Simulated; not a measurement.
# O8Re2Cd2, PBE: a self-consistent calculation at fixed positions

Program: an electronic-structure code (development build), plane waves with its own PAW datasets. The cell is a known structure type with other elements put in, then strained and with its atoms displaced. It was generated, and needn't be a real material.

## Input

Lengths are in Å, energies in eV and positions fractional. Keys for the starting density, mixing and convergence are left out.

```yaml
crystal:
  lattice:
    - [3.702846, 0.009838, -0.045339]
    - [1.832313, -7.032225, -0.184534]
    - [0.065357, -0.120123, -5.321004]
  atoms:
    - { symbol: O, position: [0.172492, 0.627723, 0.501965] }
    - { symbol: O, position: [0.819694, 0.375711, 0.003569] }
    - { symbol: O, position: [0.789762, 0.377158, 0.509079] }
    - { symbol: O, position: [0.177082, 0.623816, 0.999588] }
    - { symbol: Re, position: [0.068227, 0.830773, 0.748423] }
    - { symbol: Re, position: [0.904176, 0.158873, 0.250455] }
    - { symbol: Cd, position: [0.326497, 0.363052, 0.759703] }
    - { symbol: Cd, position: [0.691892, 0.636211, 0.260112] }
    - { symbol: O, position: [0.58224, 0.825336, 0.750885] }
    - { symbol: O, position: [0.4379, 0.182752, 0.239014] }
    - { symbol: O, position: [0.991362, 0.0097, 0.987559] }
    - { symbol: O, position: [0.980637, 0.00724, 0.501725] }
kpoints:
  mp_grid: { grid: [5, 3, 4], shift: [0.5, 0.0, 0.0] }
magnetization:
  spin_polarized: false
scf:
  occupations: { method: fermi_dirac }
  lower_state_search: "off"
hamiltonian:
  pseudopotentials: { kind: paw }
  xc: pbe
basis:
  ecutwfc: 420
```

## Result

- Free energy: -42778.0030 eV per cell, -3564.8336 eV per atom (its zero depends on the PAW datasets)
- Energy extrapolated to zero smearing: -42777.9590 eV per cell
- Valence electrons: 118
- k-points at the start of the run: 31
- Spin: not polarised

Electrons near each atom are the smooth valence density's integral over a sphere (radii in Å: O 0.95, Re 1.40, Cd 1.40). The spheres may overlap, only waves up to 11 Å⁻¹ are summed, and the values aren't ionic charges.

| Atom | Electrons |
|---|---|
| O 1 | 5.69 |
| O 2 | 5.69 |
| O 3 | 5.65 |
| O 4 | 5.70 |
| Re 5 | 15.34 |
| Re 6 | 15.75 |
| Cd 7 | 18.78 |
| Cd 8 | 18.77 |
| O 9 | 5.88 |
| O 10 | 5.94 |
| O 11 | 5.94 |
| O 12 | 6.14 |

Long-wave Fourier components of the smooth valence density, as its integral over the cell times exp(-iG·r), in electrons:

| h k l | d, Å | Re | Im |
|---|---|---|---|
| 0 1 0 | 7.032 | -10.7 | -0.25 |
| 0 0 1 | 5.316 | 0.23 | 0.81 |
| 0 1 1 | 4.337 | -3.13 | -2.09 |
| 0 1 -1 | 4.150 | 3.09 | -2.06 |
| 1 0 0 | 3.586 | 12.9 | 4.04 |
| 1 1 0 | 3.575 | 13.0 | 4.10 |
| 0 2 0 | 3.516 | -9.35 | -1.25 |
| 1 1 1 | 3.016 | -27.6 | 1.34 |
| 0 2 1 | 2.996 | -47.7 | 0.93 |
| 1 0 1 | 2.990 | 28.4 | -2.28 |
| 1 0 -1 | 2.956 | -27.7 | -2.18 |
| 1 1 -1 | 2.919 | 25.1 | 0.56 |
| 1 -1 0 | 2.914 | 18.0 | -1.43 |
| 1 2 0 | 2.897 | 20.2 | -2.45 |

This state isn't known to be the ground state.
